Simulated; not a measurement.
# B2Ho, a composed functional: a self-consistent calculation at fixed positions

Program: an electronic-structure code (development build), plane waves with its own PAW datasets. The cell is a known structure type with other elements put in, at an estimated volume. It was generated, and needn't be a real material.

## Input

Lengths are in Å, energies in eV and positions fractional. Keys for the starting density, mixing and convergence are left out.

```yaml
crystal:
  lattice:
    - [0.0, 2.656517, 2.656517]
    - [2.656517, 0.0, 2.656517]
    - [2.656517, 2.656517, 0.0]
  atoms:
    - { symbol: B, position: [0.25, 0.25, 0.25] }
    - { symbol: B, position: [0.75, 0.75, 0.75] }
    - { symbol: Ho, position: [0.0, 0.0, 0.0] }
kpoints:
  mp_grid: { grid: [6, 6, 6], shift: [0.0, 0.0, 0.0] }
magnetization:
  spin_polarized: false
scf:
  occupations: { method: fermi_dirac }
  lower_state_search: "off"
hamiltonian:
  pseudopotentials: { kind: paw }
  xc:
    exchange: { pbe: { weight: 1.0, kappa: 0.918, mu: 0.197 } }
    correlation: pbesol
basis:
  ecutwfc: 420
```

## Result

- Free energy: -11612.3192 eV per cell, -3870.7731 eV per atom (its zero depends on the PAW datasets)
- Energy extrapolated to zero smearing: -11612.1166 eV per cell
- Valence electrons: 27
- k-points at the start of the run: 16
- Spin: not polarised

Electrons near each atom are the smooth valence density's integral over a sphere (radii in Å: B 1.15, Ho 1.40). The spheres may overlap, only waves up to 11 Å⁻¹ are summed, and the values aren't ionic charges.

| Atom | Electrons |
|---|---|
| B 1 | 2.70 |
| B 2 | 2.70 |
| Ho 3 | 19.77 |

Long-wave Fourier components of the smooth valence density, as the integral over the cell of the density times exp(-iG·r), in electrons:

| h k l | d, Å | Re | Im |
|---|---|---|---|
| 0 0 1 | 3.067 | 13.8 | 0.00 |
| 0 1 0 | 3.067 | 13.8 | 0.00 |
| 1 0 0 | 3.067 | 13.8 | 0.00 |
| 1 1 1 | 3.067 | 13.8 | 0.00 |
| 0 1 1 | 2.656 | 10.3 | 0.00 |
| 1 0 1 | 2.656 | 10.3 | 0.00 |
| 1 1 0 | 2.656 | 10.3 | 0.00 |
| 0 1 -1 | 1.878 | 9.23 | 0.00 |
| 1 0 -1 | 1.878 | 9.23 | 0.00 |
| 1 1 2 | 1.878 | 9.23 | 0.00 |
| 1 2 1 | 1.878 | 9.23 | 0.00 |
| 1 -1 0 | 1.878 | 9.23 | 0.00 |
| 2 1 1 | 1.878 | 9.23 | 0.00 |
| 0 1 2 | 1.602 | 6.66 | 0.00 |

This state isn't known to be the ground state. Spin polarisation was switched off, and a magnetic state may lie much lower.
